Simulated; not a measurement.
# Ca4B4Mg4, PBE: a self-consistent calculation at fixed positions

Program: an electronic-structure code (development build), plane waves with its own PAW datasets. The cell is a known structure type with other elements put in, then strained and with its atoms displaced. It was generated, and needn't be a real material.

## Input

Lengths are in Å, energies in eV and positions fractional. Keys for the starting density, mixing and convergence are left out.

```yaml
crystal:
  lattice:
    - [7.101363, 0.039342, -0.035923]
    - [0.023316, 4.264715, -0.01472]
    - [-0.040032, -0.027678, 7.898077]
  atoms:
    - { symbol: Ca, position: [0.020981, 0.25164, 0.688115] }
    - { symbol: Ca, position: [0.479364, 0.768731, 0.176922] }
    - { symbol: Ca, position: [0.518749, 0.260767, 0.819574] }
    - { symbol: Ca, position: [0.978937, 0.762435, 0.316897] }
    - { symbol: B, position: [0.269566, 0.253192, 0.37786] }
    - { symbol: B, position: [0.240326, 0.741315, 0.885315] }
    - { symbol: B, position: [0.768329, 0.243154, 0.115218] }
    - { symbol: B, position: [0.734263, 0.760578, 0.611226] }
    - { symbol: Mg, position: [0.150149, 0.245341, 0.061555] }
    - { symbol: Mg, position: [0.357655, 0.744119, 0.567358] }
    - { symbol: Mg, position: [0.645178, 0.237899, 0.439858] }
    - { symbol: Mg, position: [0.864747, 0.75505, 0.940593] }
kpoints:
  mp_grid: { grid: [3, 4, 3], shift: [0.0, 0.5, 0.0] }
magnetization:
  spin_polarized: false
scf:
  occupations: { method: fermi_dirac }
  lower_state_search: "off"
hamiltonian:
  pseudopotentials: { kind: paw }
  xc: pbe
basis:
  ecutwfc: 420
```

## Result

- Free energy: -15582.6027 eV per cell, -1298.5502 eV per atom (its zero depends on the PAW datasets)
- Energy extrapolated to zero smearing: -15582.4360 eV per cell
- Valence electrons: 92
- k-points at the start of the run: 18
- Spin: not polarised

Electrons near each atom are the smooth valence density's integral over a sphere (radii in Å: Ca 1.40, B 1.15, Mg 1.40). The spheres may overlap, only waves up to 11 Å⁻¹ are summed, and the values aren't ionic charges.

| Atom | Electrons |
|---|---|
| Ca 1 | 8.46 |
| Ca 2 | 8.47 |
| Ca 3 | 8.47 |
| Ca 4 | 8.47 |
| B 5 | 2.31 |
| B 6 | 2.35 |
| B 7 | 2.33 |
| B 8 | 2.33 |
| Mg 9 | 9.00 |
| Mg 10 | 8.97 |
| Mg 11 | 8.99 |
| Mg 12 | 8.99 |

Long-wave Fourier components of the smooth valence density, as its integral over the cell times exp(-iG·r), in electrons:

| h k l | d, Å | Re | Im |
|---|---|---|---|
| 0 0 1 | 7.898 | 0.91 | 0.32 |
| 1 0 0 | 7.101 | -0.06 | -0.54 |
| 1 0 -1 | 5.307 | 7.21 | -0.76 |
| 1 0 1 | 5.254 | 8.05 | -1.01 |
| 0 1 0 | 4.264 | 1.74 | -0.02 |
| 0 0 2 | 3.949 | 5.48 | -0.52 |
| 0 1 -1 | 3.763 | -7.05 | 2.02 |
| 0 1 1 | 3.742 | 7.10 | -1.98 |
| 1 1 0 | 3.674 | 0.19 | 1.38 |
| 1 -1 0 | 3.638 | 0.27 | 0.56 |
| 2 0 0 | 3.550 | 10.7 | 0.81 |
| 1 0 -2 | 3.466 | 11.6 | -0.44 |
| 1 0 2 | 3.436 | -12.5 | 1.47 |
| 1 1 -1 | 3.345 | -15.6 | -1.69 |

This state isn't known to be the ground state.
